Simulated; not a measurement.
# RbFe2, r2SCAN: a self-consistent calculation at fixed positions

Program: an electronic-structure code (development build), plane waves with its own PAW datasets. The cell is a known structure type with other elements put in, at an estimated volume. It was generated, and needn't be a real material.

## Input

Lengths are in Å, energies in eV and positions fractional. Keys for the starting density, mixing and convergence are left out.

```yaml
crystal:
  lattice:
    - [0.0, 3.114327, 3.114327]
    - [3.114327, 0.0, 3.114327]
    - [3.114327, 3.114327, 0.0]
  atoms:
    - { symbol: Rb, position: [0.0, 0.0, 0.0] }
    - { symbol: Fe, position: [0.25, 0.25, 0.25] }
    - { symbol: Fe, position: [0.75, 0.75, 0.75] }
kpoints:
  mp_grid: { grid: [5, 5, 5], shift: [0.0, 0.0, 0.0] }
magnetization:
  spin_polarized: false
scf:
  occupations: { method: fermi_dirac, width: 0.0106 }
  lower_state_search: "off"
hamiltonian:
  pseudopotentials: { kind: paw }
  xc: r2scan
basis:
  ecutwfc: 500
```

## Result

- Free energy: -12238.1530 eV per cell, -4079.3843 eV per atom (its zero depends on the PAW datasets)
- Energy extrapolated to zero smearing: -12238.1502 eV per cell
- Valence electrons: 41
- k-points at the start of the run: 10
- Spin: not polarised

Electrons near each atom are the smooth valence density's integral over a sphere (radii in Å: Rb 1.40, Fe 1.40). The spheres may overlap, only waves up to 11 Å⁻¹ are summed, and the values aren't ionic charges.

| Atom | Electrons |
|---|---|
| Rb 1 | 7.81 |
| Fe 2 | 15.30 |
| Fe 3 | 15.30 |

Long-wave Fourier components of the smooth valence density, as its integral over the cell times exp(-iG·r), in electrons:

| h k l | d, Å | Re | Im |
|---|---|---|---|
| 0 1 0 | 3.596 | 4.97 | 0.00 |
| 1 0 0 | 3.596 | 4.97 | 0.00 |
| 0 0 1 | 3.596 | 4.97 | 0.00 |
| 1 1 1 | 3.596 | 4.97 | 0.00 |
| 0 1 1 | 3.114 | -19.1 | 0.00 |
| 1 0 1 | 3.114 | -19.1 | 0.00 |
| 1 1 0 | 3.114 | -19.1 | 0.00 |
| 1 -1 0 | 2.202 | 20.9 | 0.00 |
| 0 1 -1 | 2.202 | 20.9 | 0.00 |
| 1 0 -1 | 2.202 | 20.9 | 0.00 |
| 1 2 1 | 2.202 | 20.9 | 0.00 |
| 2 1 1 | 2.202 | 20.9 | 0.00 |
| 1 1 2 | 2.202 | 20.9 | 0.00 |
| 0 2 1 | 1.878 | 1.46 | 0.00 |

This state isn't known to be the ground state.
